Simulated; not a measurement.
# ErPd4As4, r2SCAN: a self-consistent calculation at fixed positions

Program: an electronic-structure code (development build), plane waves with its own PAW datasets. The cell is a crystal's, with a point defect. It was generated, and needn't be a real material.

## Input

Lengths are in Å, energies in eV and positions fractional. Keys for the starting density, mixing and convergence are left out.

```yaml
crystal:
  lattice:
    - [-2.096129, 2.10215, 5.049001]
    - [4.18957, -0.001556, -0.000469]
    - [2.093016, 6.287494, -5.04243]
  atoms:
    - { symbol: Er, position: [0.993816, 0.994653, 0.993058] }
    - { symbol: Pd, position: [0.15214, 0.280988, 0.637007] }
    - { symbol: Pd, position: [0.598105, 0.253957, 0.121017] }
    - { symbol: Pd, position: [0.360774, 0.712558, 0.855798] }
    - { symbol: Pd, position: [0.819255, 0.713327, 0.361763] }
    - { symbol: As, position: [0.079729, 0.385803, 0.322636] }
    - { symbol: As, position: [0.582245, 0.417699, 0.835563] }
    - { symbol: As, position: [0.444529, 0.638738, 0.194438] }
    - { symbol: As, position: [0.954053, 0.647173, 0.693904] }
kpoints:
  mp_grid: { grid: [4, 5, 3], shift: [0.0, 0.5, 0.0] }
magnetization:
  spin_polarized: false
scf:
  occupations: { method: fermi_dirac, width: 0.0107 }
  lower_state_search: standard
hamiltonian:
  pseudopotentials: { kind: paw }
  xc: r2scan
basis:
  ecutwfc: 500
```

## Result

- Free energy: -59500.4963 eV per cell, -6611.1663 eV per atom (its zero depends on the PAW datasets)
- Energy extrapolated to zero smearing: -59500.4882 eV per cell
- Valence electrons: 154
- k-points at the start of the run: 31
- Spin: not polarised

Electrons near each atom are the smooth valence density's integral over a sphere (radii in Å: Er 1.40, Pd 1.40, As 1.40). The spheres may overlap, only waves up to 11 Å⁻¹ are summed, and the values aren't ionic charges.

| Atom | Electrons |
|---|---|
| Er 1 | 19.93 |
| Pd 2 | 17.58 |
| Pd 3 | 17.70 |
| Pd 4 | 17.85 |
| Pd 5 | 17.63 |
| As 6 | 14.17 |
| As 7 | 14.73 |
| As 8 | 14.73 |
| As 9 | 14.46 |

Long-wave Fourier components of the smooth valence density, as its integral over the cell times exp(-iG·r), in electrons:

| h k l | d, Å | Re | Im |
|---|---|---|---|
| 0 0 1 | 7.743 | 21.9 | 1.89 |
| 1 0 0 | 5.253 | 11.8 | -1.36 |
| 1 0 -1 | 5.047 | -42.3 | -4.37 |
| 1 0 1 | 3.876 | -7.80 | 8.02 |
| 0 0 2 | 3.872 | -20.5 | 5.42 |
| 1 -1 -1 | 3.870 | -7.55 | -4.44 |
| 0 1 0 | 3.869 | -25.8 | 4.82 |
| 1 -1 0 | 3.687 | 22.4 | 2.03 |
| 0 1 1 | 3.684 | 14.5 | -2.23 |
| 1 0 -2 | 3.636 | 20.0 | 3.30 |
| 0 1 -1 | 3.274 | 16.9 | 0.74 |
| 1 -1 -2 | 3.273 | 16.8 | -8.95 |
| 1 -1 1 | 2.965 | 8.43 | -4.41 |
| 0 1 2 | 2.963 | 8.67 | -15.6 |

This state isn't known to be the ground state.
